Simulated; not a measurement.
# As2CaZn2, r2SCAN: a self-consistent calculation at fixed positions

Program: an electronic-structure code (development build), plane waves with its own PAW datasets. The cell matches entry 7221219 of the Crystallography Open Database, at 1.002 times its volume per atom.

## Input

Lengths are in Å, energies in eV and positions fractional. Keys for the starting density, mixing and convergence are left out.

```yaml
crystal:
  lattice:
    - [4.165258, 0.0, 0.0]
    - [-2.082629, 3.607221, 0.0]
    - [0.0, 0.0, 7.015487]
  atoms:
    - { symbol: As, position: [0.3333, 0.6667, 0.2583] }
    - { symbol: As, position: [0.6667, 0.3333, 0.7417] }
    - { symbol: Ca, position: [0.0, 0.0, 0.0] }
    - { symbol: Zn, position: [0.3333, 0.6667, 0.6303] }
    - { symbol: Zn, position: [0.6667, 0.3333, 0.3697] }
kpoints:
  mp_grid: { grid: [5, 5, 3], shift: [0.0, 0.0, 0.5] }
magnetization:
  spin_polarized: false
scf:
  occupations: { method: fermi_dirac }
  lower_state_search: "off"
hamiltonian:
  pseudopotentials: { kind: paw }
  xc: r2scan
basis:
  ecutwfc: 500
```

## Result

- Free energy: -18206.1620 eV per cell, -3641.2324 eV per atom (its zero depends on the PAW datasets)
- Energy extrapolated to zero smearing: -18206.1617 eV per cell
- Valence electrons: 64
- k-points at the start of the run: 24
- Spin: not polarised

Electrons near each atom are the smooth valence density's integral over a sphere (radii in Å: As 1.40, Ca 1.40, Zn 1.40). The spheres may overlap, only waves up to 11 Å⁻¹ are summed, and the values aren't ionic charges.

| Atom | Electrons |
|---|---|
| As 1 | 14.34 |
| As 2 | 14.34 |
| Ca 3 | 8.41 |
| Zn 4 | 11.29 |
| Zn 5 | 11.29 |

Long-wave Fourier components of the smooth valence density, as its integral over the cell times exp(-iG·r), in electrons:

| h k l | d, Å | Re | Im |
|---|---|---|---|
| 0 0 1 | 7.016 | -7.91 | 0.00 |
| 0 1 0 | 3.607 | -14.1 | 0.00 |
| 1 0 0 | 3.607 | -14.1 | 0.00 |
| 1 -1 0 | 3.607 | -14.1 | 0.00 |
| 0 0 2 | 3.508 | -17.1 | 0.00 |
| 0 1 1 | 3.208 | 19.6 | 0.00 |
| 0 1 -1 | 3.208 | 5.11 | 0.00 |
| 1 0 1 | 3.208 | 5.11 | 0.00 |
| 1 0 -1 | 3.208 | 19.6 | 0.00 |
| 1 -1 1 | 3.208 | 19.6 | 0.00 |
| 1 -1 -1 | 3.208 | 5.12 | 0.00 |
| 0 1 2 | 2.515 | 25.6 | 0.00 |
| 0 1 -2 | 2.515 | 2.53 | 0.00 |
| 1 0 2 | 2.515 | 2.53 | 0.00 |

This state isn't known to be the ground state.
